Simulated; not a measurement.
# ScSe, PBE: a self-consistent calculation at fixed positions

Program: an electronic-structure code (development build), plane waves with its own PAW datasets. The cell is a known structure type with other elements put in, at an estimated volume. It was generated, and needn't be a real material.

## Input

Lengths are in Å, energies in eV and positions fractional. Keys for the starting density, mixing and convergence are left out.

```yaml
crystal:
  lattice:
    - [0.0, 2.644166, 2.644166]
    - [2.644166, 0.0, 2.644166]
    - [2.644166, 2.644166, 0.0]
  atoms:
    - { symbol: Sc, position: [0.5, 0.5, 0.5] }
    - { symbol: Se, position: [0.0, 0.0, 0.0] }
kpoints:
  mp_grid: { grid: [6, 6, 6], shift: [0.0, 0.0, 0.0] }
magnetization:
  spin_polarized: false
scf:
  occupations: { method: fermi_dirac, width: 0.0309 }
  lower_state_search: "off"
hamiltonian:
  pseudopotentials: { kind: paw }
  xc: pbe
basis:
  ecutwfc: 420
```

## Result

- Free energy: -7607.9635 eV per cell, -3803.9818 eV per atom (its zero depends on the PAW datasets)
- Energy extrapolated to zero smearing: -7607.9615 eV per cell
- Valence electrons: 27
- k-points at the start of the run: 16
- Spin: not polarised

Electrons near each atom are the smooth valence density's integral over a sphere (radii in Å: Sc 1.40, Se 1.40). The spheres may overlap, only waves up to 11 Å⁻¹ are summed, and the values aren't ionic charges.

| Atom | Electrons |
|---|---|
| Sc 1 | 9.77 |
| Se 2 | 15.42 |

Long-wave Fourier components of the smooth valence density, as its integral over the cell times exp(-iG·r), in electrons:

| h k l | d, Å | Re | Im |
|---|---|---|---|
| 0 1 0 | 3.053 | 4.61 | 0.00 |
| 1 0 0 | 3.053 | 4.61 | 0.00 |
| 1 1 1 | 3.053 | 4.61 | 0.00 |
| 0 0 1 | 3.053 | 4.61 | 0.00 |
| 0 1 1 | 2.644 | 15.6 | 0.00 |
| 1 0 1 | 2.644 | 15.6 | 0.00 |
| 1 1 0 | 2.644 | 15.6 | 0.00 |
| 1 1 2 | 1.870 | 11.0 | 0.00 |
| 1 2 1 | 1.870 | 11.0 | 0.00 |
| 1 -1 0 | 1.870 | 11.0 | 0.00 |
| 2 1 1 | 1.870 | 11.0 | 0.00 |
| 0 1 -1 | 1.870 | 11.0 | 0.00 |
| 1 0 -1 | 1.870 | 11.0 | 0.00 |
| 1 2 2 | 1.595 | 3.24 | 0.00 |

This state isn't known to be the ground state.
